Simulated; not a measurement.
# Ba2Y2Ag2Te6, PBE: a self-consistent calculation at fixed positions

Program: an electronic-structure code (development build), plane waves with its own PAW datasets. The cell matches entry 1509226 of the Crystallography Open Database, at 1.026 times its volume per atom.

## Input

Lengths are in Å, energies in eV and positions fractional. Keys for the starting density, mixing and convergence are left out.

```yaml
crystal:
  lattice:
    - [4.515884, 0.0, 0.0]
    - [2.257942, -7.492013, 0.0]
    - [0.0, 0.0, -11.433691]
  atoms:
    - { symbol: Ba, position: [0.75483, 0.49034, 0.75] }
    - { symbol: Ba, position: [0.24517, 0.50966, 0.25] }
    - { symbol: "Y", position: [0.0, 0.0, 0.0] }
    - { symbol: "Y", position: [0.0, 0.0, 0.5] }
    - { symbol: Ag, position: [0.46833, 0.06334, 0.75] }
    - { symbol: Ag, position: [0.53167, 0.93666, 0.25] }
    - { symbol: Te, position: [0.36053, 0.27894, 0.94967] }
    - { symbol: Te, position: [0.63947, 0.72106, 0.44967] }
    - { symbol: Te, position: [0.63947, 0.72106, 0.05033] }
    - { symbol: Te, position: [0.36053, 0.27894, 0.55033] }
    - { symbol: Te, position: [0.07954, 0.84092, 0.75] }
    - { symbol: Te, position: [0.92046, 0.15908, 0.25] }
kpoints:
  mp_grid: { grid: [4, 3, 2], shift: [0.5, 0.5, 0.5] }
magnetization:
  spin_polarized: false
scf:
  occupations: { method: fermi_dirac, width: 0.0518 }
  lower_state_search: "off"
hamiltonian:
  pseudopotentials: { kind: paw }
  xc: pbe
basis:
  ecutwfc: 420
```

## Result

- Free energy: -76672.6537 eV per cell, -6389.3878 eV per atom (its zero depends on the PAW datasets)
- Energy extrapolated to zero smearing: -76672.6537 eV per cell
- Valence electrons: 176
- k-points at the start of the run: 6
- Spin: not polarised

Electrons near each atom are the smooth valence density's integral over a sphere (radii in Å: Ba 1.40, Y 1.40, Ag 1.40, Te 1.40). The spheres may overlap, only waves up to 11 Å⁻¹ are summed, and the values aren't ionic charges.

| Atom | Electrons |
|---|---|
| Ba 1 | 7.34 |
| Ba 2 | 7.34 |
| Y 3 | 8.75 |
| Y 4 | 8.75 |
| Ag 5 | 18.08 |
| Ag 6 | 18.08 |
| Te 7 | 14.19 |
| Te 8 | 14.19 |
| Te 9 | 14.19 |
| Te 10 | 14.19 |
| Te 11 | 14.24 |
| Te 12 | 14.24 |

Long-wave Fourier components of the smooth valence density, as its integral over the cell times exp(-iG·r), in electrons:

| h k l | d, Å | Re | Im |
|---|---|---|---|
| 0 1 0 | 7.492 | 40.4 | 0.00 |
| 0 1 1 | 6.266 | 7.78 | 0.00 |
| 0 1 -1 | 6.266 | -7.78 | 0.00 |
| 0 0 2 | 5.717 | -13.8 | 0.00 |
| 0 1 2 | 4.545 | -23.0 | 0.00 |
| 0 1 -2 | 4.545 | -23.0 | 0.00 |
| 1 0 0 | 4.324 | -25.3 | 0.00 |
| 1 1 0 | 4.324 | -25.3 | 0.00 |
| 1 0 1 | 4.044 | 18.0 | 0.00 |
| 1 0 -1 | 4.044 | -18.0 | 0.00 |
| 1 1 1 | 4.044 | -18.0 | 0.00 |
| 1 1 -1 | 4.044 | 18.0 | 0.00 |
| 0 2 0 | 3.746 | -8.56 | 0.00 |
| 0 2 1 | 3.560 | -5.46 | 0.00 |

This state isn't known to be the ground state.
